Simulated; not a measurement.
# F6ZnTi, PBE: a self-consistent calculation at fixed positions

Program: an electronic-structure code (development build), plane waves with its own PAW datasets. The cell is a slab in vacuum. It was generated, and needn't be a real material.

## Input

Lengths are in Å, energies in eV and positions fractional. Keys for the starting density, mixing and convergence are left out.

```yaml
crystal:
  lattice:
    - [5.172411, 0.0, 0.0]
    - [-2.462495, -4.792793, 0.0]
    - [0.0, 0.0, 14.547521]
  atoms:
    - { symbol: F, position: [0.351148, 0.231966, 0.022333] }
    - { symbol: F, position: [0.917171, 0.309756, 0.105651] }
    - { symbol: F, position: [0.513683, 0.427677, 0.217011] }
    - { symbol: F, position: [0.564171, 0.843386, 0.048374] }
    - { symbol: F, position: [0.613245, 0.051519, 0.266532] }
    - { symbol: F, position: [0.01128, 0.936722, 0.147595] }
    - { symbol: Zn, position: [0.948964, 0.030743, 0.03375] }
    - { symbol: Ti, position: [0.274067, 0.705971, 0.180977] }
kpoints:
  mp_grid: { grid: [4, 4, 1], shift: [0.0, 0.0, 0.0] }
magnetization:
  spin_polarized: false
scf:
  occupations: { method: fermi_dirac }
  lower_state_search: "off"
hamiltonian:
  pseudopotentials: { kind: paw }
  xc: pbe
basis:
  ecutwfc: 420
```

## Result

- Free energy: -10666.2512 eV per cell, -1333.2814 eV per atom (its zero depends on the PAW datasets)
- Energy extrapolated to zero smearing: -10666.2036 eV per cell
- Valence electrons: 66
- k-points at the start of the run: 10
- Spin: not polarised

Electrons near each atom are the smooth valence density's integral over a sphere (radii in Å: F 0.96, Zn 1.40, Ti 1.40). The spheres may overlap, only waves up to 11 Å⁻¹ are summed, and the values aren't ionic charges.

| Atom | Electrons |
|---|---|
| F 1 | 6.63 |
| F 2 | 6.64 |
| F 3 | 6.50 |
| F 4 | 6.68 |
| F 5 | 6.51 |
| F 6 | 6.68 |
| Zn 7 | 12.41 |
| Ti 8 | 9.99 |

Long-wave Fourier components of the smooth valence density, as its integral over the cell times exp(-iG·r), in electrons:

| h k l | d, Å | Re | Im |
|---|---|---|---|
| 0 0 1 | 14.547 | 40.1 | -39.6 |
| 0 0 2 | 7.274 | 2.30 | -32.6 |
| 0 0 3 | 4.849 | -1.34 | -8.16 |
| 0 1 0 | 4.793 | 15.5 | -2.84 |
| 1 0 0 | 4.601 | -1.28 | -0.91 |
| 0 1 1 | 4.552 | 13.7 | -7.86 |
| 0 1 -1 | 4.552 | 10.7 | 1.60 |
| 1 -1 0 | 4.503 | 4.49 | 10.5 |
| 1 0 1 | 4.387 | 5.54 | 2.58 |
| 1 0 -1 | 4.387 | 7.18 | -5.68 |
| 1 -1 1 | 4.301 | 14.5 | 12.1 |
| 1 -1 -1 | 4.301 | 4.74 | 4.27 |
| 0 1 2 | 4.002 | 13.1 | -10.2 |
| 0 1 -2 | 4.002 | 7.79 | -2.25 |

This state isn't known to be the ground state.
